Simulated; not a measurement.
# S7HgP2K, PBE: a self-consistent calculation at fixed positions

Program: an electronic-structure code (development build), plane waves with its own PAW datasets. The cell is a known structure type with other elements put in, at an estimated volume. It was generated, and needn't be a real material.

## Input

Lengths are in Å, energies in eV and positions fractional. Keys for the starting density, mixing and convergence are left out.

```yaml
crystal:
  lattice:
    - [4.406236, 4.932185, 0.0]
    - [4.406236, -4.932185, 0.0]
    - [0.978742, 0.0, -6.448804]
  atoms:
    - { symbol: S, position: [0.68501, 0.63181, 0.2895] }
    - { symbol: S, position: [0.36819, 0.31499, 0.7105] }
    - { symbol: S, position: [0.014, 0.986, 0.0] }
    - { symbol: S, position: [0.8589, 0.5259, 0.8233] }
    - { symbol: S, position: [0.4741, 0.1411, 0.1767] }
    - { symbol: S, position: [0.181, 0.5426, 0.2334] }
    - { symbol: S, position: [0.4574, 0.819, 0.7666] }
    - { symbol: Hg, position: [0.5, 0.5, 0.0] }
    - { symbol: P, position: [0.94832, 0.65352, 0.0836] }
    - { symbol: P, position: [0.34648, 0.05168, 0.9164] }
    - { symbol: K, position: [0.893, 0.107, 0.5] }
kpoints:
  mp_grid: { grid: [3, 3, 3], shift: [0.5, 0.5, 0.5] }
magnetization:
  spin_polarized: false
scf:
  occupations: { method: fermi_dirac }
  lower_state_search: "off"
hamiltonian:
  pseudopotentials: { kind: paw }
  xc: pbe
total_charge: 1
basis:
  ecutwfc: 420
```

## Result

- Free energy: -23184.0729 eV per cell, -2107.6430 eV per atom (its zero depends on the PAW datasets)
- Energy extrapolated to zero smearing: -23183.9802 eV per cell
- Valence electrons: 80
- k-points at the start of the run: 10
- Spin: not polarised

Electrons near each atom are the smooth valence density's integral over a sphere (radii in Å: S 1.32, Hg 1.40, P 1.39, K 1.40). The spheres may overlap, only waves up to 11 Å⁻¹ are summed, and the values aren't ionic charges.

| Atom | Electrons |
|---|---|
| S 1 | 5.31 |
| S 2 | 5.31 |
| S 3 | 5.34 |
| S 4 | 5.32 |
| S 5 | 5.32 |
| S 6 | 5.33 |
| S 7 | 5.33 |
| Hg 8 | 18.72 |
| P 9 | 5.27 |
| P 10 | 5.27 |
| K 11 | 7.77 |

Long-wave Fourier components of the smooth valence density, as its integral over the cell times exp(-iG·r), in electrons:

| h k l | d, Å | Re | Im |
|---|---|---|---|
| 0 1 0 | 6.530 | -15.2 | -0.46 |
| 1 0 0 | 6.530 | -15.2 | 0.46 |
| 0 0 1 | 6.449 | 24.9 | 0.00 |
| 1 -1 0 | 4.932 | 18.6 | -4.04 |
| 0 1 1 | 4.870 | -13.8 | 8.79 |
| 1 0 1 | 4.870 | -13.8 | -8.79 |
| 1 1 0 | 4.356 | 10.7 | 0.00 |
| 0 1 -1 | 4.350 | -17.7 | 2.14 |
| 1 0 -1 | 4.350 | -17.7 | -2.14 |
| 1 -1 1 | 3.918 | 12.1 | -12.4 |
| 1 -1 -1 | 3.918 | 12.1 | -12.4 |
| 1 1 1 | 3.891 | 13.4 | 0.00 |
| 1 1 -1 | 3.382 | 1.44 | 0.00 |
| 0 2 0 | 3.265 | 18.6 | -11.4 |

This state isn't known to be the ground state.
